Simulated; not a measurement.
# Sn2As2Na2, PBE: a self-consistent calculation at fixed positions

Program: an electronic-structure code (development build), plane waves with its own PAW datasets. The cell is strained, with displaced atoms. It was generated, and needn't be a real material.

## Input

Lengths are in Å, energies in eV and positions fractional. Keys for the starting density, mixing and convergence are left out.

```yaml
crystal:
  lattice:
    - [2.058031, 3.558632, 0.005366]
    - [-2.053901, 3.556247, 0.028742]
    - [-0.068504, 0.057707, 12.066211]
  atoms:
    - { symbol: Sn, position: [0.000429, 0.994755, 0.359751] }
    - { symbol: Sn, position: [0.993993, 0.003574, 0.863097] }
    - { symbol: As, position: [0.340345, 0.351681, 0.470317] }
    - { symbol: As, position: [0.676029, 0.682553, 0.960215] }
    - { symbol: Na, position: [0.672514, 0.657635, 0.637928] }
    - { symbol: Na, position: [0.358944, 0.318587, 0.145621] }
kpoints:
  mp_grid: { grid: [5, 5, 2], shift: [0.5, 0.0, 0.5] }
magnetization:
  spin_polarized: false
scf:
  occupations: { method: fermi_dirac, width: 0.0438 }
  lower_state_search: "off"
hamiltonian:
  pseudopotentials: { kind: paw }
  xc: pbe
basis:
  ecutwfc: 420
```

## Result

- Free energy: -24735.2506 eV per cell, -4122.5418 eV per atom (its zero depends on the PAW datasets)
- Energy extrapolated to zero smearing: -24735.2506 eV per cell
- Valence electrons: 76
- k-points at the start of the run: 25
- Spin: not polarised

Electrons near each atom are the smooth valence density's integral over a sphere (radii in Å: Sn 1.40, As 1.40, Na 1.40). The spheres may overlap, only waves up to 11 Å⁻¹ are summed, and the values aren't ionic charges.

| Atom | Electrons |
|---|---|
| Sn 1 | 12.22 |
| Sn 2 | 12.28 |
| As 3 | 14.05 |
| As 4 | 14.12 |
| Na 5 | 8.18 |
| Na 6 | 8.17 |

Long-wave Fourier components of the smooth valence density, as the integral over the cell of the density times exp(-iG·r), in electrons:

| h k l | d, Å | Re | Im |
|---|---|---|---|
| 0 0 1 | 12.065 | -0.32 | 0.46 |
| 0 0 2 | 6.033 | 16.8 | 19.0 |
| 0 0 3 | 4.022 | -1.53 | 3.23 |
| 1 0 0 | 3.562 | -0.11 | 1.68 |
| 0 1 0 | 3.558 | 0.59 | 0.77 |
| 1 1 0 | 3.557 | 1.13 | 2.28 |
| 0 1 1 | 3.426 | -10.3 | 9.80 |
| 1 1 1 | 3.421 | 11.3 | -11.9 |
| 1 0 -1 | 3.421 | 14.0 | 10.8 |
| 1 0 1 | 3.412 | -12.8 | 12.3 |
| 1 1 -1 | 3.403 | -16.1 | -9.38 |
| 0 1 -1 | 3.399 | 16.0 | 11.0 |
| 0 1 2 | 3.084 | -13.0 | 19.7 |
| 1 1 2 | 3.077 | -10.8 | 19.2 |

This state isn't known to be the ground state.
